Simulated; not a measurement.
# La8S7F8, r2SCAN: a self-consistent calculation at fixed positions

Program: an electronic-structure code (development build), plane waves with its own PAW datasets. The cell is a crystal's, with a point defect. It was generated, and needn't be a real material. It carries a charge of +2 e.

## Input

Lengths are in Å, energies in eV and positions fractional. Keys for the starting density, mixing and convergence are left out.

```yaml
crystal:
  lattice:
    - [7.896843, 0.082557, -0.039382]
    - [0.082557, 8.268691, -0.11553]
    - [-0.034106, -0.100052, 7.167172]
  atoms:
    - { symbol: La, position: [0.122863, 0.126017, 0.240907] }
    - { symbol: La, position: [0.140537, 0.610351, 0.23543] }
    - { symbol: La, position: [0.623934, 0.133839, 0.233343] }
    - { symbol: La, position: [0.630241, 0.622312, 0.264195] }
    - { symbol: La, position: [0.358612, 0.385361, 0.793729] }
    - { symbol: La, position: [0.369944, 0.884203, 0.77268] }
    - { symbol: La, position: [0.88122, 0.397838, 0.763317] }
    - { symbol: La, position: [0.865338, 0.87091, 0.760974] }
    - { symbol: S, position: [0.118695, 0.130618, 0.632405] }
    - { symbol: S, position: [0.643793, 0.138356, 0.623746] }
    - { symbol: S, position: [0.624575, 0.632606, 0.659522] }
    - { symbol: S, position: [0.374639, 0.381882, 0.339914] }
    - { symbol: S, position: [0.366577, 0.88168, 0.3632] }
    - { symbol: S, position: [0.877709, 0.377657, 0.352951] }
    - { symbol: S, position: [0.882464, 0.87911, 0.344199] }
    - { symbol: F, position: [0.357675, 0.117174, 0.018615] }
    - { symbol: F, position: [0.387882, 0.644927, 0.00232] }
    - { symbol: F, position: [0.882117, 0.109435, 0.997965] }
    - { symbol: F, position: [0.869181, 0.62885, 0.993357] }
    - { symbol: F, position: [0.123542, 0.371764, 0.014923] }
    - { symbol: F, position: [0.12478, 0.872857, 0.014533] }
    - { symbol: F, position: [0.638178, 0.358193, 0.992481] }
    - { symbol: F, position: [0.591783, 0.889135, 0.005984] }
kpoints:
  mp_grid: { grid: [3, 2, 3], shift: [0.5, 0.0, 0.5] }
magnetization:
  spin_polarized: false
scf:
  occupations: { method: fermi_dirac }
  lower_state_search: "off"
hamiltonian:
  pseudopotentials: { kind: paw }
  xc: r2scan
total_charge: 2
basis:
  ecutwfc: 500
```

## Result

- Free energy: -63008.8566 eV per cell, -2739.5155 eV per atom (its zero depends on the PAW datasets)
- Energy extrapolated to zero smearing: -63008.8526 eV per cell
- Valence electrons: 184
- k-points at the start of the run: 10
- Spin: not polarised

Electrons near each atom are the smooth valence density's integral over a sphere (radii in Å: La 1.40, S 1.32, F 0.96). The spheres may overlap, only waves up to 11 Å⁻¹ are summed, and the values aren't ionic charges.

| Atom | Electrons |
|---|---|
| La 1 | 8.09 |
| La 2 | 8.06 |
| La 3 | 8.05 |
| La 4 | 8.04 |
| La 5 | 7.96 |
| La 6 | 8.03 |
| La 7 | 8.04 |
| La 8 | 8.01 |
| S 9 | 5.37 |
| S 10 | 5.32 |
| S 11 | 5.44 |
| S 12 | 5.43 |
| S 13 | 5.37 |
| S 14 | 5.42 |
| S 15 | 5.36 |
| F 16 | 6.74 |
| F 17 | 6.72 |
| F 18 | 6.71 |
| F 19 | 6.72 |
| F 20 | 6.74 |
| F 21 | 6.71 |
| F 22 | 6.71 |
| F 23 | 6.72 |

Long-wave Fourier components of the smooth valence density, as the integral over the cell of the density times exp(-iG·r), in electrons:

| h k l | d, Å | Re | Im |
|---|---|---|---|
| 0 1 0 | 8.265 | 4.21 | -3.78 |
| 1 0 0 | 7.895 | -2.77 | 2.35 |
| 0 0 1 | 7.165 | 37.5 | -7.47 |
| 1 1 0 | 5.768 | -0.97 | -8.32 |
| 1 -1 0 | 5.652 | 3.56 | 1.00 |
| 0 1 -1 | 5.490 | -0.74 | 0.42 |
| 0 1 1 | 5.341 | -0.76 | 3.27 |
| 1 0 -1 | 5.331 | 6.14 | -3.13 |
| 1 0 1 | 5.281 | -4.69 | -6.83 |
| 1 1 -1 | 4.551 | -5.42 | 3.92 |
| 1 -1 1 | 4.464 | -4.04 | 2.98 |
| 1 1 1 | 4.436 | 3.73 | 1.18 |
| 1 -1 -1 | 4.411 | -3.91 | -3.23 |
| 0 2 0 | 4.133 | 2.43 | 4.12 |

This state isn't known to be the ground state.
